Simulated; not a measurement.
# Cl12Mo4, a composed functional: a self-consistent calculation at fixed positions

Program: an electronic-structure code (development build), plane waves with its own PAW datasets. The cell is a slab in vacuum. It was generated, and needn't be a real material.

## Input

Lengths are in Å, energies in eV and positions fractional. Keys for the starting density, mixing and convergence are left out.

```yaml
crystal:
  lattice:
    - [5.954655, 0.0, 0.0]
    - [0.777055, 12.164248, 0.0]
    - [0.0, 0.0, 20.78755146]
  atoms:
    - { symbol: Cl, position: [0.28841, 0.638205, 0.57203954] }
    - { symbol: Cl, position: [0.911366, 0.897467, 0.41142989] }
    - { symbol: Cl, position: [0.984302, 0.397742, 0.58789293] }
    - { symbol: Cl, position: [0.781729, 0.115943, 0.49288177] }
    - { symbol: Mo, position: [0.63161, 0.763744, 0.5857158] }
    - { symbol: Mo, position: [0.712762, 0.264832, 0.5775467] }
    - { symbol: Cl, position: [0.779101, 0.63874, 0.50506394] }
    - { symbol: Cl, position: [0.967662, 0.877574, 0.58277636] }
    - { symbol: Cl, position: [0.903089, 0.367452, 0.41008786] }
    - { symbol: Cl, position: [0.325465, 0.14963, 0.59110143] }
    - { symbol: Mo, position: [0.645069, 0.741917, 0.40889857] }
    - { symbol: Mo, position: [0.083135, 0.258414, 0.49633658] }
    - { symbol: Cl, position: [0.320831, 0.636793, 0.41150202] }
    - { symbol: Cl, position: [0.434148, 0.871813, 0.48941786] }
    - { symbol: Cl, position: [0.433791, 0.369062, 0.49511154] }
    - { symbol: Cl, position: [0.280374, 0.126303, 0.41734842] }
kpoints:
  mp_grid: { grid: [3, 2, 1], shift: [0.0, 0.0, 0.0] }
magnetization:
  spin_polarized: false
scf:
  occupations: { method: fermi_dirac }
  lower_state_search: "off"
hamiltonian:
  pseudopotentials: { kind: paw }
  xc:
    exchange: { pbe: { weight: 1.0, kappa: 1.122, mu: 0.1862 } }
    correlation: lda
efield:
  axis: 3
  dipole_correction: true
  amplitude: 0.246
basis:
  ecutwfc: 420
```

## Result

- Free energy: -33043.4451 eV per cell, -2065.2153 eV per atom (its zero depends on the PAW datasets)
- Energy extrapolated to zero smearing: -33043.0845 eV per cell
- Valence electrons: 140
- k-points at the start of the run: 4
- Spin: not polarised

Electrons near each atom are the smooth valence density's integral over a sphere (radii in Å: Cl 1.28, Mo 1.40). The spheres may overlap, only waves up to 11 Å⁻¹ are summed, and the values aren't ionic charges.

| Atom | Electrons |
|---|---|
| Cl 1 | 6.13 |
| Cl 2 | 6.13 |
| Cl 3 | 6.24 |
| Cl 4 | 6.15 |
| Mo 5 | 12.17 |
| Mo 6 | 12.28 |
| Cl 7 | 6.23 |
| Cl 8 | 6.13 |
| Cl 9 | 6.16 |
| Cl 10 | 6.16 |
| Mo 11 | 12.22 |
| Mo 12 | 12.24 |
| Cl 13 | 6.17 |
| Cl 14 | 6.13 |
| Cl 15 | 6.17 |
| Cl 16 | 6.14 |

Long-wave Fourier components of the smooth valence density, as the integral over the cell of the density times exp(-iG·r), in electrons:

| h k l | d, Å | Re | Im |
|---|---|---|---|
| 0 0 1 | 20.788 | -124 | 4.13 |
| 0 1 0 | 12.164 | -0.34 | 0.17 |
| 0 1 1 | 10.499 | 6.46 | 1.05 |
| 0 1 -1 | 10.499 | -5.69 | 2.58 |
| 0 0 2 | 10.394 | 83.8 | -7.43 |
| 0 1 2 | 7.902 | -10.1 | -5.17 |
| 0 1 -2 | 7.902 | 9.07 | -8.51 |
| 0 0 3 | 6.929 | -33.8 | 9.17 |
| 0 2 0 | 6.082 | -47.9 | 4.19 |
| 0 1 3 | 6.021 | 9.77 | 10.0 |
| 0 1 -3 | 6.021 | -8.62 | 15.4 |
| 1 0 0 | 5.942 | -2.19 | 15.7 |
| 0 2 1 | 5.837 | 40.3 | -8.65 |
| 0 2 -1 | 5.837 | 44.7 | 1.53 |

This state isn't known to be the ground state.
